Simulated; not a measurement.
# Br4Zr2, r2SCAN: a self-consistent calculation at fixed positions

Program: an electronic-structure code (development build), plane waves with its own PAW datasets. The cell is a known structure type with other elements put in, then strained and with its atoms displaced. It was generated, and needn't be a real material.

## Input

Lengths are in Å, energies in eV and positions fractional. Keys for the starting density, mixing and convergence are left out.

```yaml
crystal:
  lattice:
    - [6.085635, 0.038261, 0.124455]
    - [0.039929, 6.5848, -0.00869]
    - [0.082076, -0.005491, 4.115801]
  atoms:
    - { symbol: Br, position: [0.278097, 0.326189, 0.004019] }
    - { symbol: Br, position: [0.721611, 0.674341, 0.993429] }
    - { symbol: Br, position: [0.771072, 0.176524, 0.501481] }
    - { symbol: Br, position: [0.226508, 0.812636, 0.503255] }
    - { symbol: Zr, position: [0.005723, 0.004564, 0.993383] }
    - { symbol: Zr, position: [0.498872, 0.507902, 0.49774] }
kpoints:
  mp_grid: { grid: [3, 3, 5], shift: [0.0, 0.5, 0.5] }
magnetization:
  spin_polarized: false
scf:
  occupations: { method: fermi_dirac }
  lower_state_search: "off"
hamiltonian:
  pseudopotentials: { kind: paw }
  xc: r2scan
basis:
  ecutwfc: 500
```

## Result

- Free energy: -19567.3892 eV per cell, -3261.2315 eV per atom (its zero depends on the PAW datasets)
- Energy extrapolated to zero smearing: -19567.2728 eV per cell
- Valence electrons: 52
- k-points at the start of the run: 23
- Spin: not polarised

Electrons near each atom are the smooth valence density's integral over a sphere (radii in Å: Br 1.40, Zr 1.40). The spheres may overlap, only waves up to 11 Å⁻¹ are summed, and the values aren't ionic charges.

| Atom | Electrons |
|---|---|
| Br 1 | 6.23 |
| Br 2 | 6.23 |
| Br 3 | 6.23 |
| Br 4 | 6.26 |
| Zr 5 | 10.00 |
| Zr 6 | 10.07 |

Long-wave Fourier components of the smooth valence density, as its integral over the cell times exp(-iG·r), in electrons:

| h k l | d, Å | Re | Im |
|---|---|---|---|
| 0 1 0 | 6.584 | -0.52 | 0.38 |
| 1 0 0 | 6.082 | -0.43 | -0.41 |
| 1 1 0 | 4.495 | 18.2 | -0.53 |
| 1 -1 0 | 4.440 | 17.5 | 0.67 |
| 0 0 1 | 4.113 | -0.02 | 0.42 |
| 0 1 -1 | 3.493 | 7.71 | -1.05 |
| 0 1 1 | 3.484 | 7.21 | -0.23 |
| 1 0 1 | 3.473 | 11.3 | 0.19 |
| 1 0 -1 | 3.345 | 11.3 | -0.57 |
| 0 2 0 | 3.292 | 4.81 | -1.33 |
| 1 1 1 | 3.078 | -10.3 | -0.15 |
| 1 -1 1 | 3.066 | 10.7 | -0.39 |
| 2 0 0 | 3.041 | 0.94 | -0.44 |
| 1 1 -1 | 2.994 | -10.1 | -0.58 |

This state isn't known to be the ground state.
